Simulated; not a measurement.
# OH2, r2SCAN: a self-consistent calculation at fixed positions

Program: an electronic-structure code (development build), plane waves with its own PAW datasets. The system is an isolated atom, molecule or cluster in a periodic box.

## Input

Lengths are in Å, energies in eV and positions fractional. Keys for the starting density, mixing and convergence are left out.

```yaml
crystal:
  lattice:
    - [7.44591, 0.0, 0.0]
    - [0.0, 8.141888, 0.0]
    - [0.0, 0.0, 8.579364]
  atoms:
    - { symbol: O, position: [0.498359298, 0.499742707, 0.500663933] }
    - { symbol: H, position: [0.526410535, 0.566893514, 0.588978334] }
    - { symbol: H, position: [0.473589465, 0.433106486, 0.411021666] }
kpoints:
  mp_grid: { grid: [1, 1, 1], shift: [0.0, 0.0, 0.0] }
magnetization:
  spin_polarized: false
scf:
  occupations: { method: fermi_dirac }
  lower_state_search: "off"
hamiltonian:
  pseudopotentials: { kind: paw }
  xc: r2scan
basis:
  ecutwfc: 500
```

## Result

- Free energy: -599.0155 eV per cell, -199.6718 eV per atom (its zero depends on the PAW datasets)
- Energy extrapolated to zero smearing: -599.0155 eV per cell
- Valence electrons: 8
- k-points at the start of the run: 1
- Spin: not polarised

Electrons near each atom are the smooth valence density's integral over a sphere (radii in Å: O 0.95, H 0.66). The spheres may overlap, only waves up to 11 Å⁻¹ are summed, and the values aren't ionic charges.

| Atom | Electrons |
|---|---|
| O 1 | 6.03 |
| H 2 | 1.00 |
| H 3 | 1.00 |

Long-wave Fourier components of the smooth valence density, as its integral over the cell times exp(-iG·r), in electrons:

| h k l | d, Å | Re | Im |
|---|---|---|---|
| 0 0 1 | 8.579 | -7.47 | 0.03 |
| 0 1 0 | 8.142 | -7.48 | -0.01 |
| 1 0 0 | 7.446 | -7.44 | -0.07 |
| 0 1 1 | 5.906 | 6.85 | -0.02 |
| 0 1 -1 | 5.906 | 7.15 | 0.04 |
| 1 0 1 | 5.623 | 6.90 | 0.04 |
| 1 0 -1 | 5.623 | 7.02 | 0.09 |
| 1 1 0 | 5.495 | 6.92 | 0.07 |
| 1 -1 0 | 5.495 | 7.02 | 0.05 |
| 1 1 1 | 4.627 | -6.30 | -0.05 |
| 1 1 -1 | 4.627 | -6.69 | -0.09 |
| 1 -1 1 | 4.627 | -6.67 | -0.03 |
| 1 -1 -1 | 4.627 | -6.49 | -0.07 |
| 0 0 2 | 4.290 | 6.14 | -0.05 |

This state isn't known to be the ground state.
